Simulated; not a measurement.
# Lu2Cd4, PBE: a self-consistent calculation at fixed positions

Program: an electronic-structure code (development build), plane waves with its own PAW datasets. The cell is a known structure type with other elements put in, then strained and with its atoms displaced. It was generated, and needn't be a real material.

## Input

Lengths are in Å, energies in eV and positions fractional. Keys for the starting density, mixing and convergence are left out.

```yaml
crystal:
  lattice:
    - [-0.048456, 4.680799, 4.568009]
    - [4.631779, -0.013646, 4.533198]
    - [4.596573, 4.610783, 0.02156]
  atoms:
    - { symbol: Lu, position: [0.989218, 0.004253, 0.00115] }
    - { symbol: Lu, position: [0.258899, 0.250396, 0.244077] }
    - { symbol: Cd, position: [0.599822, 0.6389, 0.622883] }
    - { symbol: Cd, position: [0.147682, 0.625169, 0.610443] }
    - { symbol: Cd, position: [0.625717, 0.63364, 0.124319] }
    - { symbol: Cd, position: [0.641317, 0.132925, 0.60547] }
kpoints:
  mp_grid: { grid: [4, 4, 4], shift: [0.0, 0.5, 0.0] }
magnetization:
  spin_polarized: false
scf:
  occupations: { method: fermi_dirac }
  lower_state_search: "off"
hamiltonian:
  pseudopotentials: { kind: paw }
  xc: pbe
basis:
  ecutwfc: 420
```

## Result

- Free energy: -62481.8181 eV per cell, -10413.6364 eV per atom (its zero depends on the PAW datasets)
- Energy extrapolated to zero smearing: -62481.7230 eV per cell
- Valence electrons: 130
- k-points at the start of the run: 32
- Spin: not polarised

Electrons near each atom are the smooth valence density's integral over a sphere (radii in Å: Lu 1.40, Cd 1.40). The spheres may overlap, only waves up to 11 Å⁻¹ are summed, and the values aren't ionic charges.

| Atom | Electrons |
|---|---|
| Lu 1 | 22.54 |
| Lu 2 | 22.54 |
| Cd 3 | 18.61 |
| Cd 4 | 18.61 |
| Cd 5 | 18.61 |
| Cd 6 | 18.61 |

Long-wave Fourier components of the smooth valence density, as its integral over the cell times exp(-iG·r), in electrons:

| h k l | d, Å | Re | Im |
|---|---|---|---|
| 1 0 0 | 5.381 | -6.63 | 2.12 |
| 0 1 0 | 5.327 | -1.92 | 3.57 |
| 1 1 1 | 5.308 | -5.33 | 0.36 |
| 0 0 1 | 5.274 | -4.86 | 0.05 |
| 1 0 1 | 4.652 | 4.00 | 1.86 |
| 0 1 1 | 4.638 | -0.12 | -1.36 |
| 1 1 0 | 4.540 | 5.09 | 1.78 |
| 1 -1 0 | 3.314 | 35.4 | 7.71 |
| 2 1 1 | 3.269 | 36.0 | -2.94 |
| 1 1 2 | 3.255 | 35.5 | 1.97 |
| 1 0 -1 | 3.249 | 35.2 | 1.98 |
| 1 2 1 | 3.240 | 35.4 | -1.40 |
| 0 1 -1 | 3.229 | 35.5 | -0.50 |
| 2 0 1 | 2.822 | 34.6 | 36.5 |

This state isn't known to be the ground state.
